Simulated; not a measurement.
# Pt2GeBr6, a composed functional: a self-consistent calculation at fixed positions

Program: an electronic-structure code (development build), plane waves with its own PAW datasets. The cell is a known structure type with other elements put in, then strained and with its atoms displaced. It was generated, and needn't be a real material.

## Input

Lengths are in Å, energies in eV and positions fractional. Keys for the starting density, mixing and convergence are left out.

```yaml
crystal:
  lattice:
    - [-0.000939, 4.99724, 4.990304]
    - [4.992445, 0.000971, 4.988394]
    - [4.991384, 4.994269, 0.002032]
  atoms:
    - { symbol: Pt, position: [0.251289, 0.267928, 0.247708] }
    - { symbol: Pt, position: [0.744466, 0.728111, 0.771717] }
    - { symbol: Ge, position: [0.98627, 0.005527, 0.007975] }
    - { symbol: Br, position: [0.788769, 0.226166, 0.221822] }
    - { symbol: Br, position: [0.244577, 0.743775, 0.235245] }
    - { symbol: Br, position: [0.231245, 0.775602, 0.75016] }
    - { symbol: Br, position: [0.763463, 0.213259, 0.748851] }
    - { symbol: Br, position: [0.235157, 0.214301, 0.775501] }
    - { symbol: Br, position: [0.765986, 0.765175, 0.235273] }
kpoints:
  mp_grid: { grid: [3, 3, 3], shift: [0.0, 0.0, 0.0] }
magnetization:
  spin_polarized: false
scf:
  occupations: { method: gaussian, width: 0.1881 }
  lower_state_search: "off"
hamiltonian:
  pseudopotentials: { kind: paw }
  xc:
    exchange: { pbe: { weight: 1.0, kappa: 0.92, mu: 0.2551 } }
    correlation: pbe
basis:
  ecutwfc: 420
```

## Result

- Free energy: -46295.1603 eV per cell, -5143.9067 eV per atom (its zero depends on the PAW datasets)
- Energy extrapolated to zero smearing: -46294.9892 eV per cell
- Valence electrons: 92
- k-points at the start of the run: 14
- Spin: not polarised

Electrons near each atom are the smooth valence density's integral over a sphere (radii in Å: Pt 1.40, Ge 1.40, Br 1.40). The spheres may overlap, only waves up to 11 Å⁻¹ are summed, and the values aren't ionic charges.

| Atom | Electrons |
|---|---|
| Pt 1 | 16.41 |
| Pt 2 | 16.41 |
| Ge 3 | 13.61 |
| Br 4 | 6.21 |
| Br 5 | 6.04 |
| Br 6 | 6.04 |
| Br 7 | 6.05 |
| Br 8 | 6.11 |
| Br 9 | 6.10 |

Long-wave Fourier components of the smooth valence density, as its integral over the cell times exp(-iG·r), in electrons:

| h k l | d, Å | Re | Im |
|---|---|---|---|
| 1 0 0 | 5.766 | 15.2 | 0.85 |
| 1 1 1 | 5.765 | 16.7 | 0.04 |
| 0 1 0 | 5.764 | 12.9 | -0.19 |
| 0 0 1 | 5.762 | 17.4 | -0.64 |
| 1 0 1 | 4.995 | -7.66 | 1.47 |
| 0 1 1 | 4.992 | -7.53 | 1.77 |
| 1 1 0 | 4.988 | -7.14 | -0.32 |
| 1 -1 0 | 3.532 | 28.0 | 2.37 |
| 2 1 1 | 3.531 | 27.6 | -1.09 |
| 1 1 2 | 3.530 | 27.7 | -5.28 |
| 1 2 1 | 3.529 | 27.3 | 0.41 |
| 1 0 -1 | 3.529 | 27.8 | 3.56 |
| 0 1 -1 | 3.528 | 27.4 | -0.04 |
| 2 0 1 | 3.013 | 9.83 | 1.09 |

This state isn't known to be the ground state.
